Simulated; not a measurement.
# InNSc3, HSE06: a self-consistent calculation at fixed positions

Program: an electronic-structure code (development build), plane waves with its own PAW datasets. The cell is strained, with displaced atoms. It was generated, and needn't be a real material.

## Input

Lengths are in Å, energies in eV and positions fractional. Keys for the starting density, mixing and convergence are left out.

```yaml
crystal:
  lattice:
    - [4.413271, -0.057352, -0.004746]
    - [-0.057352, 4.426133, 0.007189]
    - [-0.004746, 0.007189, 4.411171]
  atoms:
    - { symbol: In, position: [0.986569, 0.011812, 0.028835] }
    - { symbol: "N", position: [0.508155, 0.483369, 0.531644] }
    - { symbol: Sc, position: [0.502795, 0.4705, 0.995874] }
    - { symbol: Sc, position: [0.93155, 0.463181, 0.541581] }
    - { symbol: Sc, position: [0.467572, 0.995941, 0.472619] }
kpoints:
  mp_grid: { grid: [3, 3, 3], shift: [0, 0, 0] }
magnetization:
  spin_polarized: false
scf:
  occupations: { method: fermi_dirac }
hamiltonian:
  pseudopotentials: { kind: paw }
  xc: hse06
basis:
  ecutwfc: 420
```

## Result

The hybrid ran on the mesh above. Its free energy and density were then corrected to a 4×4×4 mesh, by adding the change that a PBE run showed between the two meshes.

- Free energy: -12398.1340 eV per cell, -2479.6268 eV per atom (its zero depends on the PAW datasets)
- Valence electrons: 51
- k-points at the start of the run: 14
- Spin: not polarised

Electrons near each atom are the smooth valence density's integral over a sphere (radii in Å: In 1.40, N 1.02, Sc 1.40). The spheres may overlap, only waves up to 11 Å⁻¹ are summed, and the values aren't ionic charges.

| Atom | Electrons |
|---|---|
| In 1 | 11.74 |
| N 2 | 5.08 |
| Sc 3 | 9.79 |
| Sc 4 | 10.03 |
| Sc 5 | 9.69 |

Long-wave Fourier components of the smooth valence density, as its integral over the cell times exp(-iG·r), in electrons:

| h k l | d, Å | Re | Im |
|---|---|---|---|
| 0 1 0 | 4.425 | -2.14 | -4.42 |
| 1 0 0 | 4.412 | -3.08 | 3.01 |
| 0 0 1 | 4.411 | -2.16 | -0.03 |
| 1 -1 0 | 3.166 | 4.97 | -3.15 |
| 0 1 1 | 3.129 | 5.01 | -5.18 |
| 1 0 -1 | 3.123 | 6.12 | -1.09 |
| 0 1 -1 | 3.119 | 4.16 | 4.93 |
| 1 0 1 | 3.116 | 4.41 | -0.49 |
| 1 1 0 | 3.085 | 6.34 | -4.11 |
| 1 -1 -1 | 2.577 | 18.7 | 3.26 |
| 1 -1 1 | 2.567 | 19.5 | 1.52 |
| 1 1 1 | 2.529 | 18.4 | 4.61 |
| 1 1 -1 | 2.527 | 17.2 | 5.79 |
| 0 2 0 | 2.212 | 20.9 | 3.71 |

This state isn't known to be the ground state.
